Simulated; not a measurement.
# Fe2C2O6, PBE +U: a self-consistent calculation at fixed positions

Program: an electronic-structure code (development build), plane waves with its own PAW datasets. The cell matches entry 9016599 of the Crystallography Open Database, at 1.013 times its volume per atom.

## Input

Lengths are in Å, energies in eV and positions fractional. Keys for the starting density, mixing and convergence are left out.

```yaml
crystal:
  lattice:
    - [2.2972866, 1.3263403, 4.78370892]
    - [-2.2972866, 1.3263403, 4.78370892]
    - [0.0, -2.6526806, 4.78370892]
  atoms:
    - { symbol: Fe, position: [0.0, 0.0, 0.0] }
    - { symbol: Fe, position: [0.5, 0.5, 0.5] }
    - { symbol: C, position: [0.25, 0.25, 0.25] }
    - { symbol: C, position: [0.75, 0.75, 0.75] }
    - { symbol: O, position: [0.5277, 0.9723, 0.25] }
    - { symbol: O, position: [0.25, 0.5277, 0.9723] }
    - { symbol: O, position: [0.9723, 0.25, 0.5277] }
    - { symbol: O, position: [0.4723, 0.0277, 0.75] }
    - { symbol: O, position: [0.75, 0.4723, 0.0277] }
    - { symbol: O, position: [0.0277, 0.75, 0.4723] }
  symmetry: { detect: false, time_reversal: true }
kpoints:
  mp_grid: { grid: [5, 5, 5], shift: [0.0, 0.0, 0.0] }
magnetization:
  spin_polarized: true
scf:
  occupations: { method: fermi_dirac }
  lower_state_search: "off"
hamiltonian:
  pseudopotentials: { kind: paw }
  xc: pbe
  hubbard: { projectors: atomic, sites: [{ species: Fe, l: d, u_eff: 1.23 }] }
basis:
  ecutwfc: 420
```

## Result

- Free energy: -12863.0404 eV per cell, -1286.3040 eV per atom (its zero depends on the PAW datasets)
- Energy extrapolated to zero smearing: -12863.0377 eV per cell
- Valence electrons: 76
- k-points at the start of the run: 63
- Spin: collinear
- Total spin moment of the cell: about 0.0 μB

Electrons near each atom are the smooth valence density's integral over a sphere (radii in Å: Fe 1.40, C 1.06, O 0.95). The spheres may overlap, only waves up to 11 Å⁻¹ are summed, and the values aren't ionic charges. The spin moments are the program's own, from other spheres that don't overlap.

| Atom | Electrons | Spin moment, μB |
|---|---|---|
| Fe 1 | 15.71 | 3.31 |
| Fe 2 | 15.71 | -3.31 |
| C 3 | 6.10 | 0.00 |
| C 4 | 6.10 | 0.00 |
| O 5 | 6.04 | 0.00 |
| O 6 | 6.04 | 0.00 |
| O 7 | 6.04 | 0.00 |
| O 8 | 6.04 | 0.00 |
| O 9 | 6.04 | 0.00 |
| O 10 | 6.04 | 0.00 |

Long-wave Fourier components of the smooth valence density, as its integral over the cell times exp(-iG·r), in electrons:

| h k l | d, Å | Re | Im |
|---|---|---|---|
| 0 1 0 | 3.834 | -0.03 | 0.00 |
| 1 0 0 | 3.834 | 0.03 | 0.00 |
| 1 1 0 | 3.480 | 13.4 | 0.00 |
| 0 1 1 | 3.480 | 13.4 | 0.00 |
| 1 0 1 | 3.480 | 13.4 | 0.00 |
| 1 1 2 | 2.665 | 30.1 | 0.00 |
| 1 2 1 | 2.665 | 30.0 | 0.00 |
| 2 1 1 | 2.665 | 30.0 | 0.00 |
| 2 2 2 | 2.392 | -5.74 | 0.00 |
| 1 2 2 | 2.328 | -0.18 | 0.00 |
| 2 1 2 | 2.328 | 0.18 | 0.00 |
| 1 0 -1 | 2.297 | 12.5 | 0.00 |
| 0 1 -1 | 2.297 | 12.5 | 0.00 |
| 1 -1 0 | 2.297 | 12.6 | 0.00 |

This state isn't known to be the ground state.
